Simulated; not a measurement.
# OH, HSE06: a self-consistent calculation at fixed positions

Program: an electronic-structure code (development build), plane waves with its own PAW datasets. The system is an isolated atom, molecule or cluster in a periodic box.

## Input

Lengths are in Å, energies in eV and positions fractional. Keys for the starting density, mixing and convergence are left out.

```yaml
crystal:
  lattice:
    - [11.051638, 0.0, 0.0]
    - [0.0, 10.766996, 0.0]
    - [0.0, 0.0, 11.621743]
  atoms:
    - { symbol: O, position: [0.490005739, 0.480050322, 0.463306494], spin: 1.0 }
    - { symbol: H, position: [0.509994261, 0.519949678, 0.536693506] }
kpoints:
  mp_grid: { grid: [1, 1, 1], shift: [0, 0, 0] }
magnetization:
  spin_polarized: true
scf:
  occupations: { method: fermi_dirac }
hamiltonian:
  pseudopotentials: { kind: paw }
  xc: hse06
basis:
  ecutwfc: 420
```

## Result

- Free energy: -580.1788 eV per cell, -290.0894 eV per atom (its zero depends on the PAW datasets)
- Energy extrapolated to zero smearing: -580.1788 eV per cell
- Valence electrons: 7
- k-points at the start of the run: 1
- Spin: collinear
- Total spin moment of the cell: about 1.0 μB

Electrons near each atom are the smooth valence density's integral over a sphere (radii in Å: O 0.95, H 0.66). The spheres may overlap, only waves up to 11 Å⁻¹ are summed, and the values aren't ionic charges. The spin moments are the program's own, from other spheres that don't overlap.

| Atom | Electrons | Spin moment, μB |
|---|---|---|
| O 1 | 5.50 | 0.33 |
| H 2 | 1.02 | -0.01 |

Long-wave Fourier components of the smooth valence density, as its integral over the cell times exp(-iG·r), in electrons:

| h k l | d, Å | Re | Im |
|---|---|---|---|
| 0 0 1 | 11.622 | -6.65 | -1.27 |
| 1 0 0 | 11.052 | -6.78 | -0.35 |
| 0 1 0 | 10.767 | -6.73 | -0.69 |
| 1 0 1 | 8.009 | 6.34 | 1.56 |
| 1 0 -1 | 8.009 | 6.55 | -0.90 |
| 0 1 1 | 7.898 | 6.20 | 1.87 |
| 0 1 -1 | 7.898 | 6.58 | -0.56 |
| 1 1 0 | 7.712 | 6.51 | 1.01 |
| 1 -1 0 | 7.712 | 6.54 | -0.33 |
| 1 1 1 | 6.426 | -5.90 | -2.13 |
| 1 1 -1 | 6.426 | -6.48 | 0.22 |
| 1 -1 1 | 6.426 | -6.29 | -0.87 |
| 1 -1 -1 | 6.426 | -6.14 | 1.50 |
| 0 0 2 | 5.811 | 5.68 | 2.29 |

This state isn't known to be the ground state.
